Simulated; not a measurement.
# ScO2Cu, a composed functional: a self-consistent calculation at fixed positions

Program: an electronic-structure code (development build), plane waves with its own PAW datasets. The cell matches entry 1539824 of the Crystallography Open Database, at 0.981 times its volume per atom.

## Input

Lengths are in Å, energies in eV and positions fractional. Keys for the starting density, mixing and convergence are left out.

```yaml
crystal:
  lattice:
    - [1.59750766, 0.92231661, 5.66004093]
    - [-1.59750766, 0.92231661, 5.66004093]
    - [0.0, -1.84464316, 5.66004093]
  atoms:
    - { symbol: Sc, position: [0.5, 0.5, 0.5] }
    - { symbol: O, position: [0.1052, 0.1052, 0.1052] }
    - { symbol: O, position: [0.8948, 0.8948, 0.8948] }
    - { symbol: Cu, position: [0.0, 0.0, 0.0] }
kpoints:
  mp_grid: { grid: [7, 7, 7], shift: [0.0, 0.0, 0.0] }
magnetization:
  spin_polarized: false
scf:
  occupations: { method: fermi_dirac }
  lower_state_search: "off"
hamiltonian:
  pseudopotentials: { kind: paw }
  xc: { exchange: slater, correlation: lda }
basis:
  ecutwfc: 420
```

## Result

- Free energy: -9759.9398 eV per cell, -2439.9849 eV per atom (its zero depends on the PAW datasets)
- Energy extrapolated to zero smearing: -9759.9398 eV per cell
- Valence electrons: 42
- k-points at the start of the run: 44
- Spin: not polarised

Electrons near each atom are the smooth valence density's integral over a sphere (radii in Å: Sc 1.40, O 0.95, Cu 1.40). The spheres may overlap, only waves up to 11 Å⁻¹ are summed, and the values aren't ionic charges.

| Atom | Electrons |
|---|---|
| Sc 1 | 10.04 |
| O 2 | 5.77 |
| O 3 | 5.77 |
| Cu 4 | 19.22 |

Long-wave Fourier components of the smooth valence density, as its integral over the cell times exp(-iG·r), in electrons:

| h k l | d, Å | Re | Im |
|---|---|---|---|
| 1 1 1 | 5.660 | 3.92 | 0.00 |
| 2 2 2 | 2.830 | 14.4 | 0.00 |
| 0 1 0 | 2.731 | 14.7 | 0.00 |
| 0 0 1 | 2.731 | 14.7 | 0.00 |
| 1 0 0 | 2.731 | 14.7 | 0.00 |
| 0 1 1 | 2.631 | 21.2 | 0.00 |
| 1 1 0 | 2.631 | 21.2 | 0.00 |
| 1 0 1 | 2.631 | 21.2 | 0.00 |
| 1 2 1 | 2.318 | 11.2 | 0.00 |
| 1 1 2 | 2.318 | 11.2 | 0.00 |
| 2 1 1 | 2.318 | 11.2 | 0.00 |
| 1 2 2 | 2.145 | 0.97 | 0.00 |
| 2 2 1 | 2.145 | 0.97 | 0.00 |
| 2 1 2 | 2.145 | 0.97 | 0.00 |

This state isn't known to be the ground state.
